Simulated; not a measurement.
# Si6N8, RPBE: a self-consistent calculation at fixed positions

Program: an electronic-structure code (development build), plane waves with its own PAW datasets. The cell matches entry 2102555 of the Crystallography Open Database, at 1.019 times its volume per atom.

## Input

Lengths are in Å, energies in eV and positions fractional. Keys for the starting density, mixing and convergence are left out.

```yaml
crystal:
  lattice:
    - [7.65084956, 0.0, 0.0]
    - [-3.82542478, 6.625835, 0.0]
    - [0.0, 0.0, 2.92467362]
  atoms:
    - { symbol: Si, position: [0.76847, 0.17453, 0.25] }
    - { symbol: Si, position: [0.59394, 0.76847, 0.75] }
    - { symbol: Si, position: [0.82547, 0.59394, 0.25] }
    - { symbol: Si, position: [0.23153, 0.82547, 0.75] }
    - { symbol: Si, position: [0.40606, 0.23153, 0.25] }
    - { symbol: Si, position: [0.17453, 0.40606, 0.75] }
    - { symbol: "N", position: [0.03054, 0.33023, 0.2459] }
    - { symbol: "N", position: [0.70031, 0.03054, 0.7459] }
    - { symbol: "N", position: [0.66977, 0.70031, 0.2459] }
    - { symbol: "N", position: [0.96946, 0.66977, 0.7459] }
    - { symbol: "N", position: [0.29969, 0.96946, 0.2459] }
    - { symbol: "N", position: [0.33023, 0.29969, 0.7459] }
    - { symbol: "N", position: [0.66666, 0.33333, 0.2502] }
    - { symbol: "N", position: [0.33333, 0.66666, 0.7502] }
kpoints:
  mp_grid: { grid: [3, 3, 6], shift: [0.0, 0.0, 0.0] }
magnetization:
  spin_polarized: false
scf:
  occupations: { method: fermi_dirac }
  lower_state_search: "off"
hamiltonian:
  pseudopotentials: { kind: paw }
  xc: rpbe
basis:
  ecutwfc: 420
```

## Result

- Free energy: -6931.8375 eV per cell, -495.1313 eV per atom (its zero depends on the PAW datasets)
- Energy extrapolated to zero smearing: -6931.8375 eV per cell
- Valence electrons: 64
- k-points at the start of the run: 12
- Spin: not polarised

Electrons near each atom are the smooth valence density's integral over a sphere (radii in Å: Si 1.40, N 1.02). The spheres may overlap, only waves up to 11 Å⁻¹ are summed, and the values aren't ionic charges.

| Atom | Electrons |
|---|---|
| Si 1 | 5.55 |
| Si 2 | 5.55 |
| Si 3 | 5.55 |
| Si 4 | 5.55 |
| Si 5 | 5.55 |
| Si 6 | 5.55 |
| N 7 | 5.33 |
| N 8 | 5.33 |
| N 9 | 5.33 |
| N 10 | 5.33 |
| N 11 | 5.33 |
| N 12 | 5.33 |
| N 13 | 5.35 |
| N 14 | 5.35 |

Long-wave Fourier components of the smooth valence density, as its integral over the cell times exp(-iG·r), in electrons:

| h k l | d, Å | Re | Im |
|---|---|---|---|
| 1 0 0 | 6.626 | -4.41 | 0.00 |
| 0 1 0 | 6.626 | -4.41 | 0.00 |
| 1 -1 0 | 6.626 | -4.41 | 0.00 |
| 1 1 0 | 3.825 | -5.41 | 0.00 |
| 2 -1 0 | 3.825 | -5.41 | 0.00 |
| 1 -2 0 | 3.825 | -5.41 | 0.00 |
| 2 0 0 | 3.313 | -9.80 | 0.00 |
| 0 2 0 | 3.313 | -9.80 | 0.00 |
| 2 -2 0 | 3.313 | -9.80 | 0.00 |
| 0 1 1 | 2.676 | -5.60 | 0.05 |
| 0 1 -1 | 2.676 | 5.60 | 0.05 |
| 1 0 1 | 2.676 | 5.60 | -0.05 |
| 1 0 -1 | 2.676 | -5.60 | -0.05 |
| 1 -1 1 | 2.676 | -5.60 | 0.05 |

This state isn't known to be the ground state.
